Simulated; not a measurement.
# In4Ca2Se8, r2SCAN: a self-consistent calculation at fixed positions

Program: an electronic-structure code (development build), plane waves with its own PAW datasets. The cell is a known structure type with other elements put in, at an estimated volume. It was generated, and needn't be a real material.

## Input

Lengths are in Å, energies in eV and positions fractional. Keys for the starting density, mixing and convergence are left out.

```yaml
crystal:
  lattice:
    - [3.145297, 5.423071, 0.0]
    - [3.145297, -5.423071, 0.0]
    - [0.0, 0.0, -10.858275]
  atoms:
    - { symbol: In, position: [0.2319, 0.7633, 0.0] }
    - { symbol: In, position: [0.7681, 0.2367, 0.0] }
    - { symbol: In, position: [0.7633, 0.2319, 0.5] }
    - { symbol: In, position: [0.2367, 0.7681, 0.5] }
    - { symbol: Ca, position: [0.5, 0.5, 0.75] }
    - { symbol: Ca, position: [0.5, 0.5, 0.25] }
    - { symbol: Se, position: [0.6577, 0.7945, 0.0] }
    - { symbol: Se, position: [0.3423, 0.2055, 0.0] }
    - { symbol: Se, position: [0.7945, 0.6577, 0.5] }
    - { symbol: Se, position: [0.2055, 0.3423, 0.5] }
    - { symbol: Se, position: [0.5, 0.0, 0.6836] }
    - { symbol: Se, position: [0.0, 0.5, 0.8164] }
    - { symbol: Se, position: [0.5, 0.0, 0.3164] }
    - { symbol: Se, position: [0.0, 0.5, 0.1836] }
kpoints:
  mp_grid: { grid: [4, 4, 2], shift: [0.5, 0.5, 0.0] }
magnetization:
  spin_polarized: false
scf:
  occupations: { method: gaussian, width: 0.0835 }
  lower_state_search: "off"
hamiltonian:
  pseudopotentials: { kind: paw }
  xc: r2scan
basis:
  ecutwfc: 500
```

## Result

- Free energy: -69930.6245 eV per cell, -4995.0446 eV per atom (its zero depends on the PAW datasets)
- Energy extrapolated to zero smearing: -69930.6245 eV per cell
- Valence electrons: 200
- k-points at the start of the run: 12
- Spin: not polarised

Electrons near each atom are the smooth valence density's integral over a sphere (radii in Å: In 1.40, Ca 1.40, Se 1.40). The spheres may overlap, only waves up to 11 Å⁻¹ are summed, and the values aren't ionic charges.

| Atom | Electrons |
|---|---|
| In 1 | 11.64 |
| In 2 | 11.64 |
| In 3 | 11.64 |
| In 4 | 11.64 |
| Ca 5 | 8.31 |
| Ca 6 | 8.31 |
| Se 7 | 15.14 |
| Se 8 | 15.14 |
| Se 9 | 15.14 |
| Se 10 | 15.14 |
| Se 11 | 15.10 |
| Se 12 | 15.10 |
| Se 13 | 15.10 |
| Se 14 | 15.10 |

Long-wave Fourier components of the smooth valence density, as its integral over the cell times exp(-iG·r), in electrons:

| h k l | d, Å | Re | Im |
|---|---|---|---|
| 0 1 0 | 5.442 | -19.2 | 0.00 |
| 1 0 0 | 5.442 | -19.2 | 0.00 |
| 0 0 2 | 5.429 | 45.2 | 0.00 |
| 1 -1 0 | 5.423 | -45.4 | 0.00 |
| 0 1 1 | 4.865 | -0.25 | 0.00 |
| 0 1 -1 | 4.865 | -0.25 | 0.00 |
| 1 0 1 | 4.865 | 0.25 | 0.00 |
| 1 0 -1 | 4.865 | 0.25 | 0.00 |
| 0 1 2 | 3.843 | 9.88 | 0.00 |
| 0 1 -2 | 3.843 | 9.88 | 0.00 |
| 1 0 2 | 3.843 | 9.88 | 0.00 |
| 1 0 -2 | 3.843 | 9.88 | 0.00 |
| 1 -1 2 | 3.837 | 17.7 | 0.00 |
| 1 -1 -2 | 3.837 | 17.7 | 0.00 |

This state isn't known to be the ground state.
